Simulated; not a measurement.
# O6HfRe2H6, a composed functional: a self-consistent calculation at fixed positions

Program: an electronic-structure code (development build), plane waves with its own PAW datasets. The cell is a known structure type with other elements put in, at an estimated volume. It was generated, and needn't be a real material.

## Input

Lengths are in Å, energies in eV and positions fractional. Keys for the starting density, mixing and convergence are left out.

```yaml
crystal:
  lattice:
    - [2.874258, 1.659454, 4.535782]
    - [-2.874258, 1.659454, 4.535782]
    - [0.0, -3.318909, 4.535782]
  atoms:
    - { symbol: O, position: [0.587, 0.866, 0.29] }
    - { symbol: O, position: [0.29, 0.587, 0.866] }
    - { symbol: O, position: [0.866, 0.29, 0.587] }
    - { symbol: O, position: [0.413, 0.134, 0.71] }
    - { symbol: O, position: [0.71, 0.413, 0.134] }
    - { symbol: O, position: [0.134, 0.71, 0.413] }
    - { symbol: Hf, position: [0.5, 0.5, 0.5] }
    - { symbol: Re, position: [0.8323, 0.8324, 0.8323] }
    - { symbol: Re, position: [0.1677, 0.1676, 0.1677] }
    - { symbol: H, position: [0.64, 0.94, 0.37] }
    - { symbol: H, position: [0.37, 0.64, 0.94] }
    - { symbol: H, position: [0.94, 0.37, 0.64] }
    - { symbol: H, position: [0.36, 0.06, 0.63] }
    - { symbol: H, position: [0.63, 0.36, 0.06] }
    - { symbol: H, position: [0.06, 0.63, 0.36] }
kpoints:
  mp_grid: { grid: [4, 4, 4], shift: [0.0, 0.0, 0.0] }
magnetization:
  spin_polarized: false
scf:
  occupations: { method: fermi_dirac }
  lower_state_search: "off"
hamiltonian:
  pseudopotentials: { kind: paw }
  xc: { exchange: { slater: 0.79, rpbe: 0.21 }, correlation: lyp }
basis:
  ecutwfc: 420
```

## Result

- Free energy: -40018.3568 eV per cell, -2667.8905 eV per atom (its zero depends on the PAW datasets)
- Energy extrapolated to zero smearing: -40018.2605 eV per cell
- Valence electrons: 98
- k-points at the start of the run: 36
- Spin: not polarised

Electrons near each atom are the smooth valence density's integral over a sphere (radii in Å: O 0.95, Hf 1.40, Re 1.40, H 0.66). The spheres may overlap, only waves up to 11 Å⁻¹ are summed, and the values aren't ionic charges.

| Atom | Electrons |
|---|---|
| O 1 | 5.91 |
| O 2 | 5.91 |
| O 3 | 5.91 |
| O 4 | 5.91 |
| O 5 | 5.91 |
| O 6 | 5.91 |
| Hf 7 | 25.09 |
| Re 8 | 13.36 |
| Re 9 | 13.36 |
| H 10 | 1.11 |
| H 11 | 1.11 |
| H 12 | 1.11 |
| H 13 | 1.11 |
| H 14 | 1.11 |
| H 15 | 1.11 |

Long-wave Fourier components of the smooth valence density, as its integral over the cell times exp(-iG·r), in electrons:

| h k l | d, Å | Re | Im |
|---|---|---|---|
| 0 0 1 | 4.675 | -15.3 | 0.00 |
| 0 1 0 | 4.675 | -15.3 | 0.00 |
| 1 0 0 | 4.675 | -15.3 | 0.00 |
| 1 1 1 | 4.536 | -41.0 | 0.00 |
| 1 1 0 | 4.018 | 12.4 | 0.00 |
| 0 1 1 | 4.018 | 12.4 | 0.00 |
| 1 0 1 | 4.018 | 12.4 | 0.00 |
| 0 1 -1 | 2.874 | 19.8 | 0.00 |
| 1 0 -1 | 2.874 | 19.8 | 0.00 |
| 1 -1 0 | 2.874 | 19.8 | 0.00 |
| 1 1 2 | 2.809 | 6.60 | 0.00 |
| 1 2 1 | 2.809 | 6.59 | 0.00 |
| 2 1 1 | 2.809 | 6.60 | 0.00 |
| 1 1 -1 | 2.449 | -3.39 | 0.00 |

This state isn't known to be the ground state.
